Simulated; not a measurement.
# Li4Cr2S4, r2SCAN +U: a self-consistent calculation at fixed positions

Program: an electronic-structure code (development build), plane waves with its own PAW datasets. The cell is a known structure type with other elements put in, at an estimated volume. It was generated, and needn't be a real material.

## Input

Lengths are in Å, energies in eV and positions fractional. Keys for the starting density, mixing and convergence are left out.

```yaml
crystal:
  lattice:
    - [4.18798506, 3.27437674, 0.0]
    - [6.28197759, 1.63718837, -5.37153851]
    - [2.09399253, 4.91156511, -5.37153851]
  atoms:
    - { symbol: Li, position: [0.3238, 0.4631, 0.9631] }
    - { symbol: Li, position: [0.8238, 0.9631, 0.4631] }
    - { symbol: Li, position: [0.1762, 0.0369, 0.5369] }
    - { symbol: Li, position: [0.6762, 0.5369, 0.0369] }
    - { symbol: Cr, position: [0.25, 0.25, 0.75] }
    - { symbol: Cr, position: [0.75, 0.75, 0.25] }
    - { symbol: S, position: [0.2156, 0.1422, 0.1422] }
    - { symbol: S, position: [0.7156, 0.6422, 0.6422] }
    - { symbol: S, position: [0.2844, 0.3578, 0.3578] }
    - { symbol: S, position: [0.7844, 0.8578, 0.8578] }
kpoints:
  mp_grid: { grid: [5, 4, 4], shift: [0.5, 0.5, 0.5] }
magnetization:
  spin_polarized: true
scf:
  occupations: { method: fermi_dirac, width: 0.0244 }
hamiltonian:
  pseudopotentials: { kind: paw }
  xc: r2scan
  hubbard:
    projectors: all-electron-ortho-atomic
    sites: [{ species: Cr, l: d, u_eff: 3.67 }]
basis:
  ecutwfc: 500
```

## Result

- Free energy: -11216.1469 eV per cell, -1121.6147 eV per atom (its zero depends on the PAW datasets)
- Energy extrapolated to zero smearing: -11216.1469 eV per cell
- Valence electrons: 64
- k-points at the start of the run: 40 (the crystal's symmetry wasn't imposed)
- Spin: collinear
- Total spin moment of the cell: about 0.0 μB

Electrons near each atom are the smooth valence density's integral over a sphere (radii in Å: Li 1.40, Cr 1.40, S 1.32). The spheres may overlap, only waves up to 11 Å⁻¹ are summed, and the values aren't ionic charges. The spin moments are the program's own, from other spheres that don't overlap.

| Atom | Electrons | Spin moment, μB |
|---|---|---|
| Li 1 | 3.51 | 0.01 |
| Li 2 | 3.51 | -0.01 |
| Li 3 | 3.51 | 0.01 |
| Li 4 | 3.51 | -0.01 |
| Cr 5 | 13.69 | -3.21 |
| Cr 6 | 13.69 | 3.21 |
| S 7 | 5.76 | 0.00 |
| S 8 | 5.76 | 0.00 |
| S 9 | 5.76 | 0.00 |
| S 10 | 5.76 | 0.00 |

Long-wave Fourier components of the smooth valence density, as its integral over the cell times exp(-iG·r), in electrons:

| h k l | d, Å | Re | Im |
|---|---|---|---|
| 0 1 1 | 5.372 | 11.2 | 0.00 |
| 1 1 0 | 3.902 | -29.3 | 0.00 |
| 1 2 1 | 3.902 | -29.3 | 0.00 |
| 1 0 1 | 3.132 | 10.1 | 0.00 |
| 1 1 2 | 3.132 | 10.1 | 0.00 |
| 1 0 -1 | 2.722 | -14.1 | 0.00 |
| 1 3 2 | 2.722 | -14.1 | 0.00 |
| 0 2 2 | 2.686 | 13.7 | 0.00 |
| 0 1 -1 | 2.579 | -15.9 | 0.00 |
| 2 2 2 | 2.579 | -15.9 | 0.00 |
| 1 -1 0 | 2.417 | 26.4 | 0.00 |
| 1 2 3 | 2.417 | 26.4 | 0.00 |
| 0 0 2 | 2.325 | -11.1 | 0.00 |
| 0 2 0 | 2.325 | -11.1 | 0.00 |

This state isn't known to be the ground state.
